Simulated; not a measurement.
# H4PtNa2, PBE: a self-consistent calculation at fixed positions

Program: an electronic-structure code (development build), plane waves with its own PAW datasets. The cell matches entry 8104240 of the Crystallography Open Database, at 1.044 times its volume per atom.

## Input

Lengths are in Å, energies in eV and positions fractional. Keys for the starting density, mixing and convergence are left out.

```yaml
crystal:
  lattice:
    - [-2.673097, 2.673097, 3.449158]
    - [2.673097, -2.673097, 3.449158]
    - [2.673097, 2.673097, -3.449158]
  atoms:
    - { symbol: H, position: [0.214, 0.214, 0.428] }
    - { symbol: H, position: [0.214, 0.786, 0.0] }
    - { symbol: H, position: [0.786, 0.786, 0.572] }
    - { symbol: H, position: [0.786, 0.214, 0.0] }
    - { symbol: Pt, position: [0.0, 0.0, 0.0] }
    - { symbol: Na, position: [0.75, 0.25, 0.5] }
    - { symbol: Na, position: [0.25, 0.75, 0.5] }
kpoints:
  mp_grid: { grid: [4, 4, 5], shift: [0.5, 0.5, 0.0] }
magnetization:
  spin_polarized: false
scf:
  occupations: { method: cold, width: 0.0313 }
  lower_state_search: "off"
hamiltonian:
  pseudopotentials: { kind: paw }
  xc: pbe
basis:
  ecutwfc: 420
```

## Result

- Free energy: -15561.8733 eV per cell, -2223.1248 eV per atom (its zero depends on the PAW datasets)
- Energy extrapolated to zero smearing: -15561.8733 eV per cell
- Valence electrons: 40
- k-points at the start of the run: 26
- Spin: not polarised

Electrons near each atom are the smooth valence density's integral over a sphere (radii in Å: H 0.66, Pt 1.40, Na 1.40). The spheres may overlap, only waves up to 11 Å⁻¹ are summed, and the values aren't ionic charges.

| Atom | Electrons |
|---|---|
| H 1 | 0.73 |
| H 2 | 0.73 |
| H 3 | 0.73 |
| H 4 | 0.73 |
| Pt 5 | 17.46 |
| Na 6 | 8.23 |
| Na 7 | 8.23 |

Long-wave Fourier components of the smooth valence density, as its integral over the cell times exp(-iG·r), in electrons:

| h k l | d, Å | Re | Im |
|---|---|---|---|
| 0 1 0 | 4.226 | 14.6 | 0.00 |
| 0 1 -1 | 4.226 | 14.6 | 0.00 |
| 1 0 0 | 4.226 | 14.6 | 0.00 |
| 1 0 -1 | 4.226 | 14.6 | 0.00 |
| 0 0 1 | 3.780 | -1.32 | 0.00 |
| 1 -1 0 | 3.780 | -1.32 | 0.00 |
| 1 1 -1 | 3.449 | 1.31 | 0.00 |
| 1 -1 1 | 2.673 | 20.0 | 0.00 |
| 1 -1 -1 | 2.673 | 20.0 | 0.00 |
| 0 2 -1 | 2.548 | 21.5 | 0.00 |
| 1 1 0 | 2.548 | 21.5 | 0.00 |
| 1 1 -2 | 2.548 | 21.5 | 0.00 |
| 2 0 -1 | 2.548 | 21.5 | 0.00 |
| 0 1 1 | 2.259 | 7.21 | 0.00 |

This state isn't known to be the ground state.
